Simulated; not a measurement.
# SnOEr3, PBE: a self-consistent calculation at fixed positions

Program: an electronic-structure code (development build), plane waves with its own PAW datasets. The cell is a known structure type with other elements put in, then strained and with its atoms displaced. It was generated, and needn't be a real material.

## Input

Lengths are in Å, energies in eV and positions fractional. Keys for the starting density, mixing and convergence are left out.

```yaml
crystal:
  lattice:
    - [4.704484, -0.004601, -0.010948]
    - [-0.004601, 4.731086, -0.022784]
    - [-0.010948, -0.022784, 4.709678]
  atoms:
    - { symbol: Sn, position: [0.978669, 0.002074, 0.00861] }
    - { symbol: O, position: [0.504081, 0.50183, 0.510622] }
    - { symbol: Er, position: [0.038939, 0.484237, 0.531422] }
    - { symbol: Er, position: [0.502788, 0.027921, 0.57005] }
    - { symbol: Er, position: [0.500969, 0.463659, 0.992315] }
kpoints:
  mp_grid: { grid: [4, 4, 4], shift: [0.5, 0.5, 0.0] }
magnetization:
  spin_polarized: false
scf:
  occupations: { method: fermi_dirac }
  lower_state_search: "off"
hamiltonian:
  pseudopotentials: { kind: paw }
  xc: pbe
basis:
  ecutwfc: 420
```

## Result

- Free energy: -42854.7198 eV per cell, -8570.9440 eV per atom (its zero depends on the PAW datasets)
- Energy extrapolated to zero smearing: -42853.9528 eV per cell
- Valence electrons: 86
- k-points at the start of the run: 32
- Spin: not polarised

Electrons near each atom are the smooth valence density's integral over a sphere (radii in Å: Sn 1.40, O 0.95, Er 1.40). The spheres may overlap, only waves up to 11 Å⁻¹ are summed, and the values aren't ionic charges.

| Atom | Electrons |
|---|---|
| Sn 1 | 12.41 |
| O 2 | 5.73 |
| Er 3 | 20.20 |
| Er 4 | 20.21 |
| Er 5 | 20.20 |

Long-wave Fourier components of the smooth valence density, as its integral over the cell times exp(-iG·r), in electrons:

| h k l | d, Å | Re | Im |
|---|---|---|---|
| 0 1 0 | 4.731 | -12.1 | -9.21 |
| 0 0 1 | 4.710 | -10.3 | 12.0 |
| 1 0 0 | 4.704 | -13.0 | -2.37 |
| 0 1 -1 | 3.354 | -1.77 | -1.66 |
| 1 -1 0 | 3.339 | -1.26 | 0.42 |
| 1 0 -1 | 3.336 | -3.35 | 9.86 |
| 1 1 0 | 3.333 | -1.85 | 9.60 |
| 0 1 1 | 3.322 | 1.53 | 2.22 |
| 1 0 1 | 3.321 | -1.99 | -0.60 |
| 1 1 -1 | 2.733 | 43.5 | 7.59 |
| 1 -1 1 | 2.728 | 41.4 | -12.3 |
| 1 -1 -1 | 2.720 | 40.8 | 3.13 |
| 1 1 1 | 2.708 | 40.0 | -8.05 |
| 0 2 0 | 2.365 | 44.5 | 3.35 |

This state isn't known to be the ground state.
